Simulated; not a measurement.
# Rh2P4, r2SCAN: a self-consistent calculation at fixed positions

Program: an electronic-structure code (development build), plane waves with its own PAW datasets. The cell is a known structure type with other elements put in, at an estimated volume. It was generated, and needn't be a real material.

## Input

Lengths are in Å, energies in eV and positions fractional. Keys for the starting density, mixing and convergence are left out.

```yaml
crystal:
  lattice:
    - [3.285967, 2.89832, 0.0]
    - [3.285967, -2.89832, 0.0]
    - [-2.867999, 0.0, -5.057075]
  atoms:
    - { symbol: Rh, position: [0.0, 0.0, 0.0] }
    - { symbol: Rh, position: [0.5, 0.5, 0.5] }
    - { symbol: P, position: [0.3139, 0.5837, 0.8363] }
    - { symbol: P, position: [0.9163, 0.1861, 0.6637] }
    - { symbol: P, position: [0.6861, 0.4163, 0.1637] }
    - { symbol: P, position: [0.0837, 0.8139, 0.3363] }
kpoints:
  mp_grid: { grid: [5, 5, 4], shift: [0.0, 0.0, 0.5] }
magnetization:
  spin_polarized: false
scf:
  occupations: { method: fermi_dirac }
  lower_state_search: "off"
hamiltonian:
  pseudopotentials: { kind: paw }
  xc: r2scan
basis:
  ecutwfc: 500
```

## Result

- Free energy: -15869.7689 eV per cell, -2644.9615 eV per atom (its zero depends on the PAW datasets)
- Energy extrapolated to zero smearing: -15869.7210 eV per cell
- Valence electrons: 54
- k-points at the start of the run: 30
- Spin: not polarised

Electrons near each atom are the smooth valence density's integral over a sphere (radii in Å: Rh 1.40, P 1.39). The spheres may overlap, only waves up to 11 Å⁻¹ are summed, and the values aren't ionic charges.

| Atom | Electrons |
|---|---|
| Rh 1 | 16.68 |
| Rh 2 | 16.68 |
| P 3 | 4.97 |
| P 4 | 4.97 |
| P 5 | 4.97 |
| P 6 | 4.97 |

Long-wave Fourier components of the smooth valence density, as the integral over the cell of the density times exp(-iG·r), in electrons:

| h k l | d, Å | Re | Im |
|---|---|---|---|
| 0 1 0 | 4.070 | -2.64 | 0.00 |
| 1 0 0 | 4.070 | 2.64 | 0.00 |
| 0 1 -1 | 3.912 | 20.2 | 0.00 |
| 1 0 -1 | 3.912 | 20.2 | 0.00 |
| 1 -1 0 | 2.898 | 19.9 | 0.00 |
| 1 1 0 | 2.858 | 25.6 | 0.00 |
| 0 1 1 | 2.736 | 19.1 | 0.00 |
| 1 0 1 | 2.736 | 19.1 | 0.00 |
| 1 1 -2 | 2.651 | 19.9 | 0.00 |
| 0 1 -2 | 2.595 | 3.49 | 0.00 |
| 1 0 -2 | 2.595 | -3.49 | 0.00 |
| 0 0 2 | 2.529 | 16.1 | 0.00 |
| 1 -1 1 | 2.515 | -3.60 | 0.00 |
| 1 -1 -1 | 2.515 | 3.60 | 0.00 |

This state isn't known to be the ground state.
